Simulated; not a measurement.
# Cr4Sn8, a composed functional: a self-consistent calculation at fixed positions

Program: an electronic-structure code (development build), plane waves with its own PAW datasets. The cell is strained, with displaced atoms. It was generated, and needn't be a real material.

## Input

Lengths are in Å, energies in eV and positions fractional. Keys for the starting density, mixing and convergence are left out.

```yaml
crystal:
  lattice:
    - [0.041782, 5.641179, 0.063785]
    - [0.053002, -2.711988, 9.315878]
    - [4.87445, 2.856902, 0.069611]
  atoms:
    - { symbol: Cr, position: [0.132592, 0.243138, 0.995608] }
    - { symbol: Cr, position: [0.872243, 0.737864, 0.012879] }
    - { symbol: Cr, position: [0.124976, 0.249351, 0.477246] }
    - { symbol: Cr, position: [0.341855, 0.754476, 0.5162] }
    - { symbol: Sn, position: [0.430969, 0.832119, 0.003768] }
    - { symbol: Sn, position: [0.552532, 0.162915, 0.006612] }
    - { symbol: Sn, position: [0.800417, 0.667504, 0.521554] }
    - { symbol: Sn, position: [0.66602, 0.317281, 0.492787] }
    - { symbol: Sn, position: [0.822756, 0.007557, 0.36801] }
    - { symbol: Sn, position: [0.160405, 0.0079, 0.685958] }
    - { symbol: Sn, position: [0.443654, 0.496983, 0.155455] }
    - { symbol: Sn, position: [0.09923, 0.517666, 0.836208] }
kpoints:
  mp_grid: { grid: [4, 2, 4], shift: [0.0, 0.0, 0.5] }
magnetization:
  spin_polarized: false
scf:
  occupations: { method: fermi_dirac }
  lower_state_search: "off"
hamiltonian:
  pseudopotentials: { kind: paw }
  xc: { exchange: r2scan, correlation: pbesol }
basis:
  ecutwfc: 500
```

## Result

- Free energy: -61921.8184 eV per cell, -5160.1515 eV per atom (its zero depends on the PAW datasets)
- Energy extrapolated to zero smearing: -61921.6539 eV per cell
- Valence electrons: 168
- k-points at the start of the run: 16
- Spin: not polarised

Electrons near each atom are the smooth valence density's integral over a sphere (radii in Å: Cr 1.40, Sn 1.40). The spheres may overlap, only waves up to 11 Å⁻¹ are summed, and the values aren't ionic charges.

| Atom | Electrons |
|---|---|
| Cr 1 | 13.27 |
| Cr 2 | 13.28 |
| Cr 3 | 13.28 |
| Cr 4 | 13.24 |
| Sn 5 | 12.23 |
| Sn 6 | 12.26 |
| Sn 7 | 12.22 |
| Sn 8 | 12.24 |
| Sn 9 | 12.23 |
| Sn 10 | 12.27 |
| Sn 11 | 12.23 |
| Sn 12 | 12.27 |

Long-wave Fourier components of the smooth valence density, as its integral over the cell times exp(-iG·r), in electrons:

| h k l | d, Å | Re | Im |
|---|---|---|---|
| 0 1 0 | 9.345 | 1.45 | -0.46 |
| 0 0 1 | 4.853 | 0.34 | 1.48 |
| 1 0 1 | 4.779 | 7.24 | 5.58 |
| 1 -1 1 | 4.715 | 9.98 | -12.6 |
| 1 0 0 | 4.704 | 4.93 | -9.27 |
| 1 -1 0 | 4.677 | 10.2 | 5.52 |
| 0 2 0 | 4.673 | -26.8 | -7.87 |
| 0 1 1 | 4.334 | -7.41 | 2.54 |
| 0 1 -1 | 4.280 | 1.42 | 0.70 |
| 1 1 1 | 3.908 | -12.1 | 4.70 |
| 1 1 0 | 3.847 | -6.20 | -5.59 |
| 1 -2 1 | 3.804 | -1.95 | 1.04 |
| 1 -2 0 | 3.803 | -5.76 | 9.82 |
| 0 2 1 | 3.392 | 4.98 | 0.41 |

This state isn't known to be the ground state.
